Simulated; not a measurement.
# Na3SO4F, PBE: a self-consistent calculation at fixed positions

Program: an electronic-structure code (development build), plane waves with its own PAW datasets. The cell is strained, with displaced atoms. It was generated, and needn't be a real material.

## Input

Lengths are in Å, energies in eV and positions fractional. Keys for the starting density, mixing and convergence are left out.

```yaml
crystal:
  lattice:
    - [4.675163, 0.060848, 0.037709]
    - [-0.086036, 4.728515, 0.010539]
    - [-0.111156, -0.143604, 4.83923]
  atoms:
    - { symbol: Na, position: [0.501003, 0.498383, 0.999446] }
    - { symbol: Na, position: [0.004904, 0.487116, 0.495327] }
    - { symbol: Na, position: [0.500939, 0.009039, 0.498789] }
    - { symbol: S, position: [0.497301, 0.495378, 0.494416] }
    - { symbol: O, position: [0.320735, 0.303653, 0.310451] }
    - { symbol: O, position: [0.671997, 0.673635, 0.327415] }
    - { symbol: O, position: [0.323678, 0.667061, 0.665144] }
    - { symbol: O, position: [0.681589, 0.323929, 0.672727] }
    - { symbol: F, position: [0.991433, 0.997988, 0.002495] }
kpoints:
  mp_grid: { grid: [4, 4, 4], shift: [0.5, 0.0, 0.5] }
magnetization:
  spin_polarized: false
scf:
  occupations: { method: fermi_dirac }
  lower_state_search: "off"
hamiltonian:
  pseudopotentials: { kind: paw }
  xc: pbe
basis:
  ecutwfc: 420
```

## Result

- Free energy: -8435.3592 eV per cell, -937.2621 eV per atom (its zero depends on the PAW datasets)
- Energy extrapolated to zero smearing: -8435.3592 eV per cell
- Valence electrons: 64
- k-points at the start of the run: 32
- Spin: not polarised

Electrons near each atom are the smooth valence density's integral over a sphere (radii in Å: Na 1.40, S 1.32, O 0.95, F 0.96). The spheres may overlap, only waves up to 11 Å⁻¹ are summed, and the values aren't ionic charges.

| Atom | Electrons |
|---|---|
| Na 1 | 9.48 |
| Na 2 | 9.83 |
| Na 3 | 9.80 |
| S 4 | 11.07 |
| O 5 | 6.04 |
| O 6 | 6.11 |
| O 7 | 6.16 |
| O 8 | 6.08 |
| F 9 | 6.63 |

Long-wave Fourier components of the smooth valence density, as its integral over the cell times exp(-iG·r), in electrons:

| h k l | d, Å | Re | Im |
|---|---|---|---|
| 0 0 1 | 4.840 | -14.9 | -0.87 |
| 0 1 0 | 4.728 | -14.4 | -1.63 |
| 1 0 0 | 4.675 | -14.5 | 0.14 |
| 0 1 -1 | 3.429 | 5.98 | 1.04 |
| 1 0 -1 | 3.389 | 6.13 | 0.22 |
| 0 1 1 | 3.337 | 5.31 | 0.24 |
| 1 0 1 | 3.337 | 5.13 | 0.49 |
| 1 -1 0 | 3.333 | 5.67 | 0.29 |
| 1 1 0 | 3.315 | 5.17 | 0.19 |
| 1 1 -1 | 2.774 | 21.2 | -11.9 |
| 1 -1 1 | 2.756 | 21.0 | -12.4 |
| 1 -1 -1 | 2.735 | 21.9 | 11.6 |
| 1 1 1 | 2.698 | 20.2 | 13.0 |
| 0 0 2 | 2.420 | 15.5 | -0.27 |

This state isn't known to be the ground state.
